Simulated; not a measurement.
# S4Li2Nb2, PBE: a self-consistent calculation at fixed positions

Program: an electronic-structure code (development build), plane waves with its own PAW datasets. The cell is strained, with displaced atoms. It was generated, and needn't be a real material.

## Input

Lengths are in Å, energies in eV and positions fractional. Keys for the starting density, mixing and convergence are left out.

```yaml
crystal:
  lattice:
    - [1.710187, 2.963479, 0.000425]
    - [-1.712968, 2.965085, -2.7e-05]
    - [0.001751, 0.000889, 13.257279]
  atoms:
    - { symbol: S, position: [0.299454, 0.378628, 0.158236] }
    - { symbol: S, position: [0.587251, 0.749121, 0.608951] }
    - { symbol: S, position: [0.307594, 0.262175, 0.380289] }
    - { symbol: S, position: [0.624844, 0.603654, 0.873421] }
    - { symbol: Li, position: [0.977129, 0.001991, 0.002371] }
    - { symbol: Li, position: [0.000626, 0.020131, 0.520494] }
    - { symbol: Nb, position: [0.997674, 0.006823, 0.239739] }
    - { symbol: Nb, position: [0.06291, 0.970803, 0.753269] }
kpoints:
  mp_grid: { grid: [6, 6, 2], shift: [0.0, 0.0, 0.5] }
magnetization:
  spin_polarized: false
scf:
  occupations: { method: fermi_dirac }
  lower_state_search: "off"
hamiltonian:
  pseudopotentials: { kind: paw }
  xc: pbe
basis:
  ecutwfc: 420
```

## Result

- Free energy: -13129.0396 eV per cell, -1641.1300 eV per atom (its zero depends on the PAW datasets)
- Energy extrapolated to zero smearing: -13129.0151 eV per cell
- Valence electrons: 56
- k-points at the start of the run: 36
- Spin: not polarised

Electrons near each atom are the smooth valence density's integral over a sphere (radii in Å: S 1.32, Li 1.40, Nb 1.40). The spheres may overlap, only waves up to 11 Å⁻¹ are summed, and the values aren't ionic charges.

| Atom | Electrons |
|---|---|
| S 1 | 5.97 |
| S 2 | 5.43 |
| S 3 | 5.30 |
| S 4 | 5.53 |
| Li 5 | 2.61 |
| Li 6 | 3.23 |
| Nb 7 | 11.79 |
| Nb 8 | 11.28 |

Long-wave Fourier components of the smooth valence density, as the integral over the cell of the density times exp(-iG·r), in electrons:

| h k l | d, Å | Re | Im |
|---|---|---|---|
| 0 0 1 | 13.257 | -0.46 | -0.66 |
| 0 0 2 | 6.629 | -17.9 | -1.17 |
| 0 0 3 | 4.419 | -4.83 | 3.30 |
| 0 0 4 | 3.314 | 7.16 | 1.57 |
| 0 1 0 | 2.966 | 12.7 | 0.44 |
| 1 1 0 | 2.964 | 12.4 | -2.94 |
| 1 0 0 | 2.963 | 10.7 | -3.99 |
| 0 1 -1 | 2.894 | 5.49 | -0.10 |
| 0 1 1 | 2.894 | -8.82 | 0.49 |
| 1 1 1 | 2.893 | 9.71 | 2.75 |
| 1 1 -1 | 2.893 | -4.01 | -1.07 |
| 1 0 1 | 2.892 | -1.79 | -0.90 |
| 1 0 -1 | 2.892 | 4.16 | 2.61 |
| 0 1 -2 | 2.707 | -9.11 | 1.32 |

This state isn't known to be the ground state.
